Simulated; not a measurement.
# Ba2YO6H, BLYP: a self-consistent calculation at fixed positions

Program: an electronic-structure code (development build), plane waves with its own PAW datasets. The cell is a known structure type with other elements put in, at an estimated volume. It was generated, and needn't be a real material.

## Input

Lengths are in Å, energies in eV and positions fractional. Keys for the starting density, mixing and convergence are left out.

```yaml
crystal:
  lattice:
    - [0.0, 4.044903, 4.044903]
    - [4.044903, 0.0, 4.044903]
    - [4.044903, 4.044903, 0.0]
  atoms:
    - { symbol: Ba, position: [0.25, 0.25, 0.25] }
    - { symbol: Ba, position: [0.75, 0.75, 0.75] }
    - { symbol: "Y", position: [0.5, 0.5, 0.5] }
    - { symbol: O, position: [0.75, 0.25, 0.25] }
    - { symbol: O, position: [0.25, 0.75, 0.25] }
    - { symbol: O, position: [0.25, 0.75, 0.75] }
    - { symbol: O, position: [0.75, 0.25, 0.75] }
    - { symbol: O, position: [0.25, 0.25, 0.75] }
    - { symbol: O, position: [0.75, 0.75, 0.25] }
    - { symbol: H, position: [0.0, 0.0, 0.0] }
kpoints:
  mp_grid: { grid: [4, 4, 4], shift: [0.0, 0.0, 0.0] }
magnetization:
  spin_polarized: false
scf:
  occupations: { method: fermi_dirac }
  lower_state_search: "off"
hamiltonian:
  pseudopotentials: { kind: paw }
  xc: blyp
basis:
  ecutwfc: 420
```

## Result

- Free energy: -19227.7025 eV per cell, -1922.7702 eV per atom (its zero depends on the PAW datasets)
- Energy extrapolated to zero smearing: -19227.5286 eV per cell
- Valence electrons: 68
- k-points at the start of the run: 8
- Spin: not polarised

Electrons near each atom are the smooth valence density's integral over a sphere (radii in Å: Ba 1.40, Y 1.40, O 0.95, H 0.66). The spheres may overlap, only waves up to 11 Å⁻¹ are summed, and the values aren't ionic charges.

| Atom | Electrons |
|---|---|
| Ba 1 | 7.42 |
| Ba 2 | 7.42 |
| Y 3 | 10.14 |
| O 4 | 5.54 |
| O 5 | 5.54 |
| O 6 | 5.54 |
| O 7 | 5.54 |
| O 8 | 5.54 |
| O 9 | 5.54 |
| H 10 | 0.32 |

Long-wave Fourier components of the smooth valence density, as its integral over the cell times exp(-iG·r), in electrons:

| h k l | d, Å | Re | Im |
|---|---|---|---|
| 0 0 1 | 4.671 | -7.06 | 0.00 |
| 0 1 0 | 4.671 | -7.06 | 0.00 |
| 1 0 0 | 4.671 | -7.06 | 0.00 |
| 1 1 1 | 4.671 | -7.06 | 0.00 |
| 0 1 1 | 4.045 | 7.33 | 0.00 |
| 1 0 1 | 4.045 | 7.33 | 0.00 |
| 1 1 0 | 4.045 | 7.33 | 0.00 |
| 0 1 -1 | 2.860 | 3.07 | 0.00 |
| 1 0 -1 | 2.860 | 3.07 | 0.00 |
| 1 1 2 | 2.860 | 3.07 | 0.00 |
| 1 2 1 | 2.860 | 3.07 | 0.00 |
| 1 -1 0 | 2.860 | 3.07 | 0.00 |
| 2 1 1 | 2.860 | 3.07 | 0.00 |
| 0 1 2 | 2.439 | -3.76 | 0.00 |

This state isn't known to be the ground state.
